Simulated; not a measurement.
# Pb2O7N2Br2, r2SCAN: a self-consistent calculation at fixed positions

Program: an electronic-structure code (development build), plane waves with its own PAW datasets. The cell is a known structure type with other elements put in, at an estimated volume, with no exact symmetry. It was generated, and needn't be a real material.

## Input

Lengths are in Å, energies in eV and positions fractional. Keys for the starting density, mixing and convergence are left out.

```yaml
crystal:
  lattice:
    - [-5.57227011, -0.01979056, 0.00641009]
    - [-0.00608565, -0.02341509, 5.28262286]
    - [0.02577371, 8.05025166, 2.60539513]
  atoms:
    - { symbol: Pb, position: [0.002068, 0.121757, 0.755667] }
    - { symbol: Pb, position: [0.997295, 0.876361, 0.240972] }
    - { symbol: O, position: [0.500723, 0.292097, 0.763064] }
    - { symbol: O, position: [0.501577, 0.056837, 0.236495] }
    - { symbol: O, position: [0.284355, 0.672394, 0.623018] }
    - { symbol: O, position: [0.709463, 0.303348, 0.373786] }
    - { symbol: O, position: [0.715968, 0.677348, 0.624769] }
    - { symbol: O, position: [0.285949, 0.302873, 0.377409] }
    - { symbol: "N", position: [0.503149, 0.547286, 0.680379] }
    - { symbol: "N", position: [0.502595, 0.231093, 0.321322] }
    - { symbol: Br, position: [0.750959, 0.76179, 0.999195] }
    - { symbol: Br, position: [0.25056, 0.762896, 0.996761] }
    - { symbol: O, position: [0.001802, 0.279287, 0.003347] }
kpoints:
  mp_grid: { grid: [3, 4, 3], shift: [0.5, 0.0, 0.5] }
magnetization:
  spin_polarized: false
scf:
  occupations: { method: fermi_dirac }
  lower_state_search: "off"
hamiltonian:
  pseudopotentials: { kind: paw }
  xc: r2scan
basis:
  ecutwfc: 500
```

## Result

- Free energy: -34161.3689 eV per cell, -2627.7976 eV per atom (its zero depends on the PAW datasets)
- Energy extrapolated to zero smearing: -34161.2964 eV per cell
- Valence electrons: 94
- k-points at the start of the run: 19
- Spin: not polarised

Electrons near each atom are the smooth valence density's integral over a sphere (radii in Å: Pb 1.40, O 0.95, N 1.02, Br 1.40). The spheres may overlap, only waves up to 11 Å⁻¹ are summed, and the values aren't ionic charges.

| Atom | Electrons |
|---|---|
| Pb 1 | 11.79 |
| Pb 2 | 11.81 |
| O 3 | 5.81 |
| O 4 | 5.79 |
| O 5 | 5.66 |
| O 6 | 5.77 |
| O 7 | 5.68 |
| O 8 | 5.67 |
| N 9 | 5.71 |
| N 10 | 5.82 |
| Br 11 | 6.05 |
| Br 12 | 6.05 |
| O 13 | 5.40 |

Long-wave Fourier components of the smooth valence density, as its integral over the cell times exp(-iG·r), in electrons:

| h k l | d, Å | Re | Im |
|---|---|---|---|
| 0 0 1 | 8.062 | -0.23 | 0.03 |
| 1 0 0 | 5.572 | 3.56 | 0.14 |
| 0 1 0 | 5.033 | 6.85 | -5.96 |
| 0 1 1 | 5.007 | 7.46 | -5.59 |
| 1 0 -1 | 4.599 | 11.8 | -0.01 |
| 1 0 1 | 4.569 | 12.6 | 0.13 |
| 0 0 2 | 4.031 | -19.5 | -0.37 |
| 0 1 -1 | 3.784 | 8.77 | 13.8 |
| 0 1 2 | 3.751 | 8.18 | 13.4 |
| 1 1 0 | 3.743 | 12.9 | 4.55 |
| 1 -1 0 | 3.727 | 13.4 | -4.29 |
| 1 -1 -1 | 3.724 | 12.8 | -4.17 |
| 1 1 1 | 3.724 | 13.3 | 3.75 |
| 1 0 -2 | 3.277 | 1.41 | 0.25 |

This state isn't known to be the ground state.
